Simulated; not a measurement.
# Zr2N2Br2, PBE: a self-consistent calculation at fixed positions

Program: an electronic-structure code (development build), plane waves with its own PAW datasets. The cell is strained, with displaced atoms. It was generated, and needn't be a real material.

## Input

Lengths are in Å, energies in eV and positions fractional. Keys for the starting density, mixing and convergence are left out.

```yaml
crystal:
  lattice:
    - [4.024459, 0.002734, 0.068979]
    - [0.002379, 3.525901, 0.015295]
    - [0.145818, 0.037163, 8.473111]
  atoms:
    - { symbol: Zr, position: [0.99994, 0.488119, 0.090969] }
    - { symbol: Zr, position: [0.504791, 0.994425, 0.907314] }
    - { symbol: "N", position: [0.008185, 0.987932, 0.962432] }
    - { symbol: "N", position: [0.502594, 0.492756, 0.036966] }
    - { symbol: Br, position: [0.997929, 0.011954, 0.351877] }
    - { symbol: Br, position: [0.496054, 0.496766, 0.657742] }
kpoints:
  mp_grid: { grid: [5, 5, 2], shift: [0.5, 0.0, 0.5] }
magnetization:
  spin_polarized: false
scf:
  occupations: { method: fermi_dirac }
  lower_state_search: "off"
hamiltonian:
  pseudopotentials: { kind: paw }
  xc: pbe
basis:
  ecutwfc: 420
```

## Result

- Free energy: -14711.1584 eV per cell, -2451.8597 eV per atom (its zero depends on the PAW datasets)
- Energy extrapolated to zero smearing: -14711.1583 eV per cell
- Valence electrons: 48
- k-points at the start of the run: 25
- Spin: not polarised

Electrons near each atom are the smooth valence density's integral over a sphere (radii in Å: Zr 1.40, N 1.02, Br 1.40). The spheres may overlap, only waves up to 11 Å⁻¹ are summed, and the values aren't ionic charges.

| Atom | Electrons |
|---|---|
| Zr 1 | 10.57 |
| Zr 2 | 10.59 |
| N 3 | 5.17 |
| N 4 | 5.17 |
| Br 5 | 6.09 |
| Br 6 | 6.12 |

Long-wave Fourier components of the smooth valence density, as its integral over the cell times exp(-iG·r), in electrons:

| h k l | d, Å | Re | Im |
|---|---|---|---|
| 0 0 1 | 8.469 | 20.1 | 0.32 |
| 0 0 2 | 4.235 | 11.0 | 0.32 |
| 1 0 1 | 3.683 | -0.09 | -12.3 |
| 1 0 -1 | 3.586 | -0.23 | 12.1 |
| 0 1 0 | 3.526 | 0.00 | -0.52 |
| 0 1 1 | 3.265 | -0.84 | 3.28 |
| 0 1 -1 | 3.245 | 0.45 | -3.13 |
| 1 0 2 | 2.968 | 0.28 | -2.36 |
| 1 0 -2 | 2.868 | 0.53 | 2.37 |
| 0 0 3 | 2.823 | 8.51 | -0.46 |
| 0 1 2 | 2.721 | -0.43 | 16.9 |
| 0 1 -2 | 2.698 | 0.73 | -16.5 |
| 1 1 0 | 2.653 | 0.60 | -0.28 |
| 1 -1 0 | 2.650 | 0.57 | 0.31 |

This state isn't known to be the ground state.
